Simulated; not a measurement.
# CdMgC2F6, PBE: a self-consistent calculation at fixed positions

Program: an electronic-structure code (development build), plane waves with its own PAW datasets. The cell is a known structure type with other elements put in, then strained and with its atoms displaced. It was generated, and needn't be a real material.

## Input

Lengths are in Å, energies in eV and positions fractional. Keys for the starting density, mixing and convergence are left out.

```yaml
crystal:
  lattice:
    - [2.55803, 4.335438, 0.074554]
    - [-2.521512, 4.314355, 0.050069]
    - [0.014551, -2.804736, 5.488504]
  atoms:
    - { symbol: Cd, position: [0.979247, 0.026599, 0.988944] }
    - { symbol: Mg, position: [0.498157, 0.526415, 0.517069] }
    - { symbol: C, position: [0.264691, 0.21773, 0.72123] }
    - { symbol: C, position: [0.736919, 0.790011, 0.294804] }
    - { symbol: F, position: [0.803081, 0.74546, 0.816375] }
    - { symbol: F, position: [0.307399, 0.759555, 0.842616] }
    - { symbol: F, position: [0.753762, 0.326321, 0.838317] }
    - { symbol: F, position: [0.301183, 0.220637, 0.192673] }
    - { symbol: F, position: [0.676353, 0.257899, 0.173097] }
    - { symbol: F, position: [0.238621, 0.700269, 0.141135] }
kpoints:
  mp_grid: { grid: [4, 4, 3], shift: [0.5, 0.5, 0.5] }
magnetization:
  spin_polarized: false
scf:
  occupations: { method: fermi_dirac }
  lower_state_search: "off"
hamiltonian:
  pseudopotentials: { kind: paw }
  xc: pbe
basis:
  ecutwfc: 420
```

## Result

- Free energy: -15507.5908 eV per cell, -1550.7591 eV per atom (its zero depends on the PAW datasets)
- Energy extrapolated to zero smearing: -15507.4261 eV per cell
- Valence electrons: 80
- k-points at the start of the run: 24
- Spin: not polarised

Electrons near each atom are the smooth valence density's integral over a sphere (radii in Å: Cd 1.40, Mg 1.40, C 1.06, F 0.96). The spheres may overlap, only waves up to 11 Å⁻¹ are summed, and the values aren't ionic charges.

| Atom | Electrons |
|---|---|
| Cd 1 | 20.99 |
| Mg 2 | 8.76 |
| C 3 | 2.83 |
| C 4 | 2.81 |
| F 5 | 6.80 |
| F 6 | 6.76 |
| F 7 | 6.83 |
| F 8 | 6.67 |
| F 9 | 6.73 |
| F 10 | 6.72 |

Long-wave Fourier components of the smooth valence density, as its integral over the cell times exp(-iG·r), in electrons:

| h k l | d, Å | Re | Im |
|---|---|---|---|
| 0 0 1 | 5.528 | 26.6 | 2.22 |
| 1 0 0 | 4.273 | 3.07 | 1.73 |
| 0 1 0 | 4.227 | 5.40 | -0.84 |
| 1 1 -1 | 4.155 | 8.28 | -0.74 |
| 1 1 0 | 3.879 | 27.9 | 0.32 |
| 0 1 -1 | 3.852 | 27.5 | -0.93 |
| 1 0 -1 | 3.848 | 26.9 | -3.27 |
| 1 0 1 | 3.051 | 12.6 | 4.53 |
| 0 1 1 | 3.015 | 10.2 | -3.36 |
| 1 1 -2 | 2.951 | 15.8 | -2.37 |
| 0 0 2 | 2.764 | -0.02 | 1.11 |
| 1 1 1 | 2.669 | 19.8 | 2.73 |
| 0 1 -2 | 2.633 | 13.7 | -0.95 |
| 1 0 -2 | 2.619 | 17.3 | -5.12 |

This state isn't known to be the ground state.
